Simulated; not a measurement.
# TiNaS2, a composed functional: a self-consistent calculation at fixed positions

Program: an electronic-structure code (development build), plane waves with its own PAW datasets. The cell matches entry 1538532 of the Crystallography Open Database, at 0.974 times its volume per atom.

## Input

Lengths are in Å, energies in eV and positions fractional. Keys for the starting density, mixing and convergence are left out.

```yaml
crystal:
  lattice:
    - [1.719514, 2.978283, 0.0]
    - [-1.719514, 2.978283, 0.0]
    - [-1.719514, 0.992758, 6.80073]
  atoms:
    - { symbol: Ti, position: [0.0, 0.0, 0.0], spin: 1.0 }
    - { symbol: Na, position: [0.5, 0.0, 0.5], spin: 0.0 }
    - { symbol: S, position: [0.274, 0.452, 0.822], spin: 0.0 }
    - { symbol: S, position: [0.726, 0.548, 0.178], spin: 0.0 }
kpoints:
  mp_grid: { grid: [6, 6, 3], shift: [0, 0, 0] }
magnetization:
  spin_polarized: true
scf:
  occupations: { method: fermi_dirac }
hamiltonian:
  pseudopotentials: { kind: paw }
  xc:
    exchange: pbe
    correlation: pbe
    exx: [{ coeff: 0.391, omega: 0.931 }, { coeff: 0.092 }]
basis:
  ecutwfc: 420
```

## Result

- Free energy: -5796.1683 eV per cell, -1449.0421 eV per atom (its zero depends on the PAW datasets)
- Energy extrapolated to zero smearing: -5796.1661 eV per cell
- Valence electrons: 33
- k-points at the start of the run: 34
- Spin: collinear
- Total spin moment of the cell: about 1.0 μB

Electrons near each atom are the smooth valence density's integral over a sphere (radii in Å: Ti 1.40, Na 1.40, S 1.32). The spheres may overlap, only waves up to 11 Å⁻¹ are summed, and the values aren't ionic charges. The spin moments are the program's own, from other spheres that don't overlap.

| Atom | Electrons | Spin moment, μB |
|---|---|---|
| Ti 1 | 11.51 | 0.67 |
| Na 2 | 8.25 | 0.01 |
| S 3 | 5.66 | 0.00 |
| S 4 | 5.66 | 0.00 |

Long-wave Fourier components of the smooth valence density, as its integral over the cell times exp(-iG·r), in electrons:

| h k l | d, Å | Re | Im |
|---|---|---|---|
| 0 0 1 | 6.801 | 6.93 | 0.00 |
| 0 0 2 | 3.400 | 10.8 | 0.00 |
| 0 1 1 | 2.947 | -0.18 | 0.00 |
| 1 0 0 | 2.947 | -0.18 | 0.00 |
| 1 1 0 | 2.947 | -0.18 | 0.00 |
| 1 0 -1 | 2.859 | 8.83 | 0.00 |
| 1 1 1 | 2.859 | 8.83 | 0.00 |
| 0 1 0 | 2.859 | 8.83 | 0.00 |
| 0 1 2 | 2.572 | 15.8 | 0.00 |
| 1 1 -1 | 2.572 | 15.8 | 0.00 |
| 1 0 1 | 2.572 | 15.8 | 0.00 |
| 1 0 -2 | 2.406 | -2.33 | 0.00 |
| 1 1 2 | 2.406 | -2.33 | 0.00 |
| 0 1 -1 | 2.406 | -2.33 | 0.00 |

This state isn't known to be the ground state.
